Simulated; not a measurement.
# Ag2Ge2Ca, PBE: a self-consistent calculation at fixed positions

Program: an electronic-structure code (development build), plane waves with its own PAW datasets. The cell is strained, with displaced atoms. It was generated, and needn't be a real material.

## Input

Lengths are in Å, energies in eV and positions fractional. Keys for the starting density, mixing and convergence are left out.

```yaml
crystal:
  lattice:
    - [0.041635, 4.193608, 0.08528]
    - [4.291446, 0.041635, 0.003511]
    - [2.162109, 2.009988, -5.343212]
  atoms:
    - { symbol: Ag, position: [0.70567, 0.192483, 0.497092] }
    - { symbol: Ag, position: [0.23418, 0.716694, 0.501768] }
    - { symbol: Ge, position: [0.327916, 0.359294, 0.229987] }
    - { symbol: Ge, position: [0.592873, 0.564134, 0.78723] }
    - { symbol: Ca, position: [0.912456, 0.014652, 0.030596] }
kpoints:
  mp_grid: { grid: [5, 5, 4], shift: [0.0, 0.5, 0.0] }
magnetization:
  spin_polarized: false
scf:
  occupations: { method: fermi_dirac }
  lower_state_search: "off"
hamiltonian:
  pseudopotentials: { kind: paw }
  xc: pbe
basis:
  ecutwfc: 420
```

## Result

- Free energy: -25589.0453 eV per cell, -5117.8091 eV per atom (its zero depends on the PAW datasets)
- Energy extrapolated to zero smearing: -25589.0235 eV per cell
- Valence electrons: 76
- k-points at the start of the run: 51
- Spin: not polarised

Electrons near each atom are the smooth valence density's integral over a sphere (radii in Å: Ag 1.40, Ge 1.40, Ca 1.40). The spheres may overlap, only waves up to 11 Å⁻¹ are summed, and the values aren't ionic charges.

| Atom | Electrons |
|---|---|
| Ag 1 | 18.30 |
| Ag 2 | 18.28 |
| Ge 3 | 13.21 |
| Ge 4 | 13.13 |
| Ca 5 | 8.48 |

Long-wave Fourier components of the smooth valence density, as its integral over the cell times exp(-iG·r), in electrons:

| h k l | d, Å | Re | Im |
|---|---|---|---|
| 0 0 1 | 5.384 | -20.9 | -1.89 |
| 0 1 0 | 3.987 | -8.28 | -4.27 |
| 0 1 1 | 3.985 | -12.0 | -5.76 |
| 1 0 0 | 3.959 | -11.3 | -0.59 |
| 1 0 1 | 3.853 | -8.98 | -0.65 |
| 1 1 1 | 3.028 | 0.80 | -1.86 |
| 1 -1 0 | 2.969 | -1.68 | 5.89 |
| 1 0 -1 | 2.782 | 16.3 | 7.23 |
| 0 1 -1 | 2.755 | 11.6 | 2.49 |
| 0 1 2 | 2.752 | 16.7 | -0.37 |
| 0 0 2 | 2.692 | 10.9 | 0.09 |
| 1 0 2 | 2.673 | 8.84 | 1.23 |
| 1 1 0 | 2.673 | 26.2 | 13.4 |
| 1 -1 -1 | 2.631 | 25.7 | 1.39 |

This state isn't known to be the ground state.
